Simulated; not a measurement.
# CrPrO3, revPBE: a self-consistent calculation at fixed positions

Program: an electronic-structure code (development build), plane waves with its own PAW datasets. The cell is a known structure type with other elements put in, at an estimated volume. It was generated, and needn't be a real material.

## Input

Lengths are in Å, energies in eV and positions fractional. Keys for the starting density, mixing and convergence are left out.

```yaml
crystal:
  lattice:
    - [3.83573, 0.0, 0.0]
    - [0.0, 3.83573, 0.0]
    - [0.0, 0.0, 3.83573]
  atoms:
    - { symbol: Cr, position: [0.5, 0.5, 0.5] }
    - { symbol: Pr, position: [0.0, 0.0, 0.0] }
    - { symbol: O, position: [0.5, 0.5, 0.0] }
    - { symbol: O, position: [0.0, 0.5, 0.5] }
    - { symbol: O, position: [0.5, 0.0, 0.5] }
kpoints:
  mp_grid: { grid: [5, 5, 5], shift: [0.0, 0.0, 0.0] }
magnetization:
  spin_polarized: false
scf:
  occupations: { method: fermi_dirac, width: 0.015 }
  lower_state_search: "off"
hamiltonian:
  pseudopotentials: { kind: paw }
  xc: revpbe
basis:
  ecutwfc: 420
```

## Result

- Free energy: -12032.6031 eV per cell, -2406.5206 eV per atom (its zero depends on the PAW datasets)
- Energy extrapolated to zero smearing: -12032.5939 eV per cell
- Valence electrons: 45
- k-points at the start of the run: 10
- Spin: not polarised

Electrons near each atom are the smooth valence density's integral over a sphere (radii in Å: Cr 1.40, Pr 1.40, O 0.95). The spheres may overlap, only waves up to 11 Å⁻¹ are summed, and the values aren't ionic charges.

| Atom | Electrons |
|---|---|
| Cr 1 | 14.80 |
| Pr 2 | 10.34 |
| O 3 | 5.73 |
| O 4 | 5.73 |
| O 5 | 5.73 |

Long-wave Fourier components of the smooth valence density, as the integral over the cell of the density times exp(-iG·r), in electrons:

| h k l | d, Å | Re | Im |
|---|---|---|---|
| 0 0 1 | 3.836 | -8.25 | 0.00 |
| 0 1 0 | 3.836 | -8.25 | 0.00 |
| 1 0 0 | 3.836 | -8.25 | 0.00 |
| 0 1 1 | 2.712 | 9.32 | 0.00 |
| 0 1 -1 | 2.712 | 9.32 | 0.00 |
| 1 0 1 | 2.712 | 9.32 | 0.00 |
| 1 0 -1 | 2.712 | 9.32 | 0.00 |
| 1 1 0 | 2.712 | 9.32 | 0.00 |
| 1 -1 0 | 2.712 | 9.32 | 0.00 |
| 1 1 1 | 2.215 | 6.27 | 0.00 |
| 1 1 -1 | 2.215 | 6.27 | 0.00 |
| 1 -1 1 | 2.215 | 6.27 | 0.00 |
| 1 -1 -1 | 2.215 | 6.27 | 0.00 |
| 0 0 2 | 1.918 | 16.9 | 0.00 |

This state isn't known to be the ground state. Spin polarisation was switched off, and a magnetic state may lie much lower.
